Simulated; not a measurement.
# BaNd2CoO5, LDA: a self-consistent calculation at fixed positions

Program: an electronic-structure code (development build), plane waves with its own PAW datasets. The cell is a slab in vacuum. It was generated, and needn't be a real material.

## Input

Lengths are in Å, energies in eV and positions fractional. Keys for the starting density, mixing and convergence are left out.

```yaml
crystal:
  lattice:
    - [7.092311, 0.0, 0.0]
    - [2.640556, 5.523764, 0.0]
    - [0.0, 0.0, 11.127229]
  atoms:
    - { symbol: Ba, position: [0.117599, 0.934868, 0.194259] }
    - { symbol: Nd, position: [0.744327, 0.611181, 0.260014] }
    - { symbol: Nd, position: [0.468707, 0.268804, 0.13461] }
    - { symbol: Co, position: [0.014814, 0.476896, 0.023707] }
    - { symbol: O, position: [0.103082, 0.437757, 0.193192] }
    - { symbol: O, position: [0.455898, 0.028824, 0.309428] }
    - { symbol: O, position: [0.472548, 0.491267, 0.309678] }
    - { symbol: O, position: [0.746863, 0.883698, 0.073297] }
    - { symbol: O, position: [0.758052, 0.380355, 0.074219] }
kpoints:
  mp_grid: { grid: [3, 3, 1], shift: [0.5, 0.0, 0.0] }
magnetization:
  spin_polarized: false
scf:
  occupations: { method: fermi_dirac, width: 0.0507 }
  lower_state_search: "off"
hamiltonian:
  pseudopotentials: { kind: paw }
  xc: lda
basis:
  ecutwfc: 420
```

## Result

- Free energy: -27902.3090 eV per cell, -3100.2566 eV per atom (its zero depends on the PAW datasets)
- Energy extrapolated to zero smearing: -27902.0715 eV per cell
- Valence electrons: 85
- k-points at the start of the run: 5
- Spin: not polarised

Electrons near each atom are the smooth valence density's integral over a sphere (radii in Å: Ba 1.40, Nd 1.40, Co 1.39, O 0.95). The spheres may overlap, only waves up to 11 Å⁻¹ are summed, and the values aren't ionic charges.

| Atom | Electrons |
|---|---|
| Ba 1 | 7.28 |
| Nd 2 | 11.45 |
| Nd 3 | 11.47 |
| Co 4 | 16.21 |
| O 5 | 5.53 |
| O 6 | 5.40 |
| O 7 | 5.44 |
| O 8 | 5.41 |
| O 9 | 5.44 |

Long-wave Fourier components of the smooth valence density, as its integral over the cell times exp(-iG·r), in electrons:

| h k l | d, Å | Re | Im |
|---|---|---|---|
| 0 0 1 | 11.127 | 35.6 | -55.6 |
| 1 0 0 | 6.399 | 2.64 | 8.13 |
| 0 0 2 | 5.564 | -8.31 | -23.4 |
| 1 0 1 | 5.547 | 19.9 | 12.5 |
| 1 0 -1 | 5.547 | 12.0 | -2.20 |
| 0 1 0 | 5.524 | -23.4 | -6.92 |
| 1 1 0 | 5.522 | -22.0 | 1.33 |
| 0 1 1 | 4.948 | -16.9 | 1.72 |
| 0 1 -1 | 4.948 | -12.3 | -18.9 |
| 1 1 1 | 4.947 | -15.4 | 14.4 |
| 1 1 -1 | 4.947 | -14.4 | -3.01 |
| 1 0 2 | 4.199 | 19.0 | -5.05 |
| 1 0 -2 | 4.199 | 13.9 | 11.7 |
| 0 1 2 | 3.920 | -15.3 | -1.22 |

This state isn't known to be the ground state.
